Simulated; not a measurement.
# CaCuO2, a composed functional: a self-consistent calculation at fixed positions

Program: an electronic-structure code (development build), plane waves with its own PAW datasets. The cell matches entry 1525980 of the Crystallography Open Database, at 0.974 times its volume per atom.

## Input

Lengths are in Å, energies in eV and positions fractional. Keys for the starting density, mixing and convergence are left out.

```yaml
crystal:
  lattice:
    - [3.86237666, 0.0, 0.0]
    - [0.0, 3.86237666, 0.0]
    - [0.0, 0.0, 3.18247151]
  atoms:
    - { symbol: Ca, position: [0.5, 0.5, 0.5], spin: 0.0 }
    - { symbol: Cu, position: [0.0, 0.0, 0.0], spin: 1.0 }
    - { symbol: O, position: [0.0, 0.5, 0.0], spin: 0.0 }
    - { symbol: O, position: [0.5, 0.0, 0.0], spin: 0.0 }
kpoints:
  mp_grid: { grid: [5, 5, 6], shift: [0, 0, 0] }
magnetization:
  spin_polarized: true
scf:
  occupations: { method: methfessel_paxton, width: 0.0689 }
hamiltonian:
  pseudopotentials: { kind: paw }
  xc:
    exchange: hjs_pbesol
    correlation: pbesol
    exx: { coeff: 0.333, omega: 0.155 }
basis:
  ecutwfc: 420
```

## Result

- Free energy: -9533.7682 eV per cell, -2383.4421 eV per atom (its zero depends on the PAW datasets)
- Energy extrapolated to zero smearing: -9533.7681 eV per cell
- Valence electrons: 41
- k-points at the start of the run: 24
- Spin: collinear
- Total spin moment of the cell: about 0.0 μB

Electrons near each atom are the smooth valence density's integral over a sphere (radii in Å: Ca 1.40, Cu 1.40, O 0.95). The spheres may overlap, only waves up to 11 Å⁻¹ are summed, and the values aren't ionic charges. The spin moments are the program's own, from other spheres that don't overlap.

| Atom | Electrons | Spin moment, μB |
|---|---|---|
| Ca 1 | 8.53 | 0.00 |
| Cu 2 | 19.22 | 0.03 |
| O 3 | 5.71 | 0.01 |
| O 4 | 5.71 | 0.01 |

Long-wave Fourier components of the smooth valence density, as its integral over the cell times exp(-iG·r), in electrons:

| h k l | d, Å | Re | Im |
|---|---|---|---|
| 0 1 0 | 3.862 | 9.10 | 0.00 |
| 1 0 0 | 3.862 | 9.10 | 0.00 |
| 0 0 1 | 3.183 | 18.4 | 0.00 |
| 1 1 0 | 2.731 | 10.5 | 0.00 |
| 1 -1 0 | 2.731 | 10.5 | 0.00 |
| 0 1 1 | 2.456 | 17.7 | 0.00 |
| 0 1 -1 | 2.456 | 17.7 | 0.00 |
| 1 0 1 | 2.456 | 17.7 | 0.00 |
| 1 0 -1 | 2.456 | 17.7 | 0.00 |
| 1 1 1 | 2.073 | 1.68 | 0.00 |
| 1 1 -1 | 2.073 | 1.68 | 0.00 |
| 1 -1 1 | 2.073 | 1.68 | 0.00 |
| 1 -1 -1 | 2.073 | 1.68 | 0.00 |
| 0 2 0 | 1.931 | 20.3 | 0.00 |

A later search on this cell and these settings reached a state 120 meV per atom lower, so the state above isn't the ground state.
